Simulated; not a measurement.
# SiP, PBE: a self-consistent calculation at fixed positions

Program: an electronic-structure code (development build), plane waves with its own PAW datasets. The cell is a crystal's, with a point defect. It was generated, and needn't be a real material.

## Input

Lengths are in Å, energies in eV and positions fractional. Keys for the starting density, mixing and convergence are left out.

```yaml
crystal:
  lattice:
    - [-0.002009, 2.555219, 2.554978]
    - [2.567476, 0.009449, 2.543521]
    - [2.56812, 2.544405, 0.008805]
  atoms:
    - { symbol: Si, position: [0.252124, 0.255517, 0.264197] }
    - { symbol: P, position: [0.97145, 0.96607, 0.05607] }
kpoints:
  mp_grid: { grid: [6, 6, 6], shift: [0.5, 0.5, 0.5] }
magnetization:
  spin_polarized: false
scf:
  occupations: { method: cold, width: 0.2072 }
  lower_state_search: "off"
hamiltonian:
  pseudopotentials: { kind: paw }
  xc: pbe
basis:
  ecutwfc: 420
```

## Result

- Free energy: -1390.7126 eV per cell, -695.3563 eV per atom (its zero depends on the PAW datasets)
- Energy extrapolated to zero smearing: -1390.7111 eV per cell
- Valence electrons: 9
- k-points at the start of the run: 108
- Spin: not polarised

Electrons near each atom are the smooth valence density's integral over a sphere (radii in Å: Si 1.40, P 1.39). The spheres may overlap, only waves up to 11 Å⁻¹ are summed, and the values aren't ionic charges.

| Atom | Electrons |
|---|---|
| Si 1 | 3.95 |
| P 2 | 5.11 |

Long-wave Fourier components of the smooth valence density, as the integral over the cell of the density times exp(-iG·r), in electrons:

| h k l | d, Å | Re | Im |
|---|---|---|---|
| 1 0 0 | 2.957 | 1.69 | -0.70 |
| 1 1 1 | 2.954 | 1.87 | 1.08 |
| 0 0 1 | 2.940 | 1.52 | -1.60 |
| 0 1 0 | 2.939 | 1.62 | -0.62 |
| 0 1 1 | 2.569 | 0.59 | -0.08 |
| 1 0 1 | 2.545 | 0.57 | -0.14 |
| 1 1 0 | 2.545 | 0.48 | 0.51 |
| 1 0 -1 | 1.809 | 0.00 | 0.04 |
| 1 -1 0 | 1.808 | -0.04 | -0.01 |
| 1 1 2 | 1.808 | 0.03 | -0.01 |
| 1 2 1 | 1.807 | -0.01 | 0.03 |
| 2 1 1 | 1.807 | -0.01 | 0.03 |
| 0 1 -1 | 1.792 | -0.04 | 0.02 |
| 1 -1 -1 | 1.548 | -0.18 | -0.32 |

This state isn't known to be the ground state.
